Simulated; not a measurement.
# O6Ba2Co2, BLYP: a self-consistent calculation at fixed positions

Program: an electronic-structure code (development build), plane waves with its own PAW datasets. The cell matches entry 4124649 of the Crystallography Open Database, at 1.017 times its volume per atom.

## Input

Lengths are in Å, energies in eV and positions fractional. Keys for the starting density, mixing and convergence are left out.

```yaml
crystal:
  lattice:
    - [2.810717, 4.868303, 0.0]
    - [-2.810717, 4.868303, 0.0]
    - [0.0, 0.0, 4.847104]
  atoms:
    - { symbol: O, position: [0.83333, 0.83333, 0.25] }
    - { symbol: O, position: [0.16667, 0.66666, 0.75] }
    - { symbol: O, position: [0.33334, 0.83333, 0.25] }
    - { symbol: O, position: [0.16667, 0.16667, 0.75] }
    - { symbol: O, position: [0.83333, 0.33334, 0.25] }
    - { symbol: O, position: [0.66666, 0.16667, 0.75] }
    - { symbol: Ba, position: [0.3333, 0.3334, 0.25] }
    - { symbol: Ba, position: [0.6666, 0.6667, 0.75] }
    - { symbol: Co, position: [0.0, 0.0, 0.0] }
    - { symbol: Co, position: [0.0, 0.0, 0.5] }
kpoints:
  mp_grid: { grid: [4, 4, 4], shift: [0.0, 0.0, 0.0] }
magnetization:
  spin_polarized: false
scf:
  occupations: { method: fermi_dirac, width: 0.0732 }
  lower_state_search: "off"
hamiltonian:
  pseudopotentials: { kind: paw }
  xc: blyp
basis:
  ecutwfc: 420
```

## Result

- Free energy: -25623.8016 eV per cell, -2562.3802 eV per atom (its zero depends on the PAW datasets)
- Energy extrapolated to zero smearing: -25623.7120 eV per cell
- Valence electrons: 90
- k-points at the start of the run: 21
- Spin: not polarised

Electrons near each atom are the smooth valence density's integral over a sphere (radii in Å: O 0.95, Ba 1.40, Co 1.39). The spheres may overlap, only waves up to 11 Å⁻¹ are summed, and the values aren't ionic charges.

| Atom | Electrons |
|---|---|
| O 1 | 5.56 |
| O 2 | 5.56 |
| O 3 | 5.56 |
| O 4 | 5.56 |
| O 5 | 5.56 |
| O 6 | 5.56 |
| Ba 7 | 7.35 |
| Ba 8 | 7.35 |
| Co 9 | 17.13 |
| Co 10 | 17.13 |

Long-wave Fourier components of the smooth valence density, as its integral over the cell times exp(-iG·r), in electrons:

| h k l | d, Å | Re | Im |
|---|---|---|---|
| 0 1 0 | 4.868 | 28.6 | 0.00 |
| 1 0 0 | 4.868 | 28.6 | 0.00 |
| 1 1 0 | 4.868 | 28.6 | 0.00 |
| 0 1 1 | 3.435 | 0.89 | 0.00 |
| 0 1 -1 | 3.435 | -0.89 | 0.00 |
| 1 0 1 | 3.435 | 0.89 | 0.00 |
| 1 0 -1 | 3.435 | -0.89 | 0.00 |
| 1 1 1 | 3.435 | -0.89 | 0.00 |
| 1 1 -1 | 3.435 | 0.89 | 0.00 |
| 1 -1 0 | 2.811 | 21.4 | 0.00 |
| 1 2 0 | 2.811 | 21.4 | 0.00 |
| 2 1 0 | 2.811 | 21.4 | 0.00 |
| 0 2 0 | 2.434 | 8.62 | 0.00 |
| 2 0 0 | 2.434 | 8.62 | 0.00 |

This state isn't known to be the ground state.
